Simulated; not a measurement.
# PdRb2Br6, a composed functional: a self-consistent calculation at fixed positions

Program: an electronic-structure code (development build), plane waves with its own PAW datasets. The cell is a crystal's, with a point defect. It was generated, and needn't be a real material.

## Input

Lengths are in Å, energies in eV and positions fractional. Keys for the starting density, mixing and convergence are left out.

```yaml
crystal:
  lattice:
    - [0.000476, 5.179137, 5.177264]
    - [5.179185, 0.000362, 5.177377]
    - [5.182017, 5.182083, -0.00247]
  atoms:
    - { symbol: Pd, position: [0.0088, 0.003479, 0.999157] }
    - { symbol: Rb, position: [0.254567, 0.237017, 0.251622] }
    - { symbol: Rb, position: [0.7554, 0.752256, 0.74522] }
    - { symbol: Br, position: [0.749252, 0.249396, 0.240231] }
    - { symbol: Br, position: [0.240743, 0.751618, 0.24293] }
    - { symbol: Br, position: [0.237971, 0.752915, 0.773578] }
    - { symbol: Br, position: [0.767147, 0.232404, 0.756888] }
    - { symbol: Br, position: [0.233498, 0.237296, 0.750637] }
    - { symbol: Br, position: [0.765444, 0.762346, 0.236225] }
kpoints:
  mp_grid: { grid: [3, 3, 3], shift: [0.0, 0.0, 0.0] }
magnetization:
  spin_polarized: false
scf:
  occupations: { method: fermi_dirac, width: 0.0535 }
  lower_state_search: "off"
hamiltonian:
  pseudopotentials: { kind: paw }
  xc: { exchange: { slater: 0.58, pbe: 0.42 }, correlation: pbe }
basis:
  ecutwfc: 420
```

## Result

- Free energy: -29500.9155 eV per cell, -3277.8795 eV per atom (its zero depends on the PAW datasets)
- Energy extrapolated to zero smearing: -29500.9150 eV per cell
- Valence electrons: 78
- k-points at the start of the run: 14
- Spin: not polarised

Electrons near each atom are the smooth valence density's integral over a sphere (radii in Å: Pd 1.40, Rb 1.40, Br 1.40). The spheres may overlap, only waves up to 11 Å⁻¹ are summed, and the values aren't ionic charges.

| Atom | Electrons |
|---|---|
| Pd 1 | 17.40 |
| Rb 2 | 7.43 |
| Rb 3 | 7.43 |
| Br 4 | 6.00 |
| Br 5 | 6.02 |
| Br 6 | 6.02 |
| Br 7 | 6.00 |
| Br 8 | 6.08 |
| Br 9 | 6.01 |

Long-wave Fourier components of the smooth valence density, as its integral over the cell times exp(-iG·r), in electrons:

| h k l | d, Å | Re | Im |
|---|---|---|---|
| 0 0 1 | 5.984 | 17.8 | 0.03 |
| 1 1 1 | 5.981 | 18.5 | -1.04 |
| 0 1 0 | 5.980 | 18.2 | -0.28 |
| 1 0 0 | 5.980 | 18.3 | -0.84 |
| 1 0 1 | 5.180 | 12.3 | 0.20 |
| 0 1 1 | 5.180 | 12.4 | 0.66 |
| 1 1 0 | 5.179 | 12.4 | -0.65 |
| 1 1 2 | 3.664 | 15.7 | 0.21 |
| 0 1 -1 | 3.663 | 15.6 | 0.08 |
| 1 0 -1 | 3.663 | 15.7 | -1.77 |
| 1 -1 0 | 3.662 | 15.6 | -0.89 |
| 1 2 1 | 3.662 | 15.6 | -0.40 |
| 2 1 1 | 3.662 | 15.7 | -2.02 |
| 1 0 2 | 3.125 | 12.1 | -0.55 |

This state isn't known to be the ground state.
